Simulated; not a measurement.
# Be, PBE: a self-consistent calculation at fixed positions

Program: an electronic-structure code (development build), plane waves with its own PAW datasets. The system is an isolated atom, molecule or cluster in a periodic box.

## Input

Lengths are in Å, energies in eV and positions fractional. Keys for the starting density, mixing and convergence are left out.

```yaml
crystal:
  lattice:
    - [7.676192, 0.0, 0.0]
    - [0.0, 8.070993, 0.0]
    - [0.0, 0.0, 6.894678]
  atoms:
    - { symbol: Be, position: [0.90572, 0.718036, 0.754392] }
kpoints:
  mp_grid: { grid: [1, 1, 1], shift: [0.0, 0.0, 0.0] }
magnetization:
  spin_polarized: false
scf:
  occupations: { method: fermi_dirac }
  lower_state_search: "off"
hamiltonian:
  pseudopotentials: { kind: paw }
  xc: pbe
basis:
  ecutwfc: 420
```

## Result

- Free energy: -89.0897 eV per cell, -89.0897 eV per atom (its zero depends on the PAW datasets)
- Energy extrapolated to zero smearing: -89.0897 eV per cell
- Valence electrons: 2
- k-points at the start of the run: 1
- Spin: not polarised

Electrons near each atom are the smooth valence density's integral over a sphere (radii in Å: Be 1.31). The spheres may overlap, only waves up to 11 Å⁻¹ are summed, and the values aren't ionic charges.

| Atom | Electrons |
|---|---|
| Be 1 | 1.03 |

Long-wave Fourier components of the smooth valence density, as its integral over the cell times exp(-iG·r), in electrons:

| h k l | d, Å | Re | Im |
|---|---|---|---|
| 0 1 0 | 8.071 | -0.32 | 1.55 |
| 1 0 0 | 7.676 | 1.28 | 0.86 |
| 0 0 1 | 6.895 | 0.04 | 1.45 |
| 1 1 0 | 5.562 | -0.88 | 0.87 |
| 1 -1 0 | 5.562 | 0.47 | -1.14 |
| 0 1 1 | 5.242 | -1.14 | -0.20 |
| 0 1 -1 | 5.242 | 1.13 | 0.26 |
| 1 0 1 | 5.129 | -0.61 | 0.96 |
| 1 0 -1 | 5.129 | 0.66 | -0.92 |
| 1 1 1 | 4.329 | -0.66 | -0.63 |
| 1 1 -1 | 4.329 | 0.62 | 0.67 |
| 1 -1 1 | 4.329 | 0.85 | 0.33 |
| 1 -1 -1 | 4.329 | -0.83 | -0.37 |
| 0 2 0 | 4.035 | -0.76 | -0.32 |

This state isn't known to be the ground state.
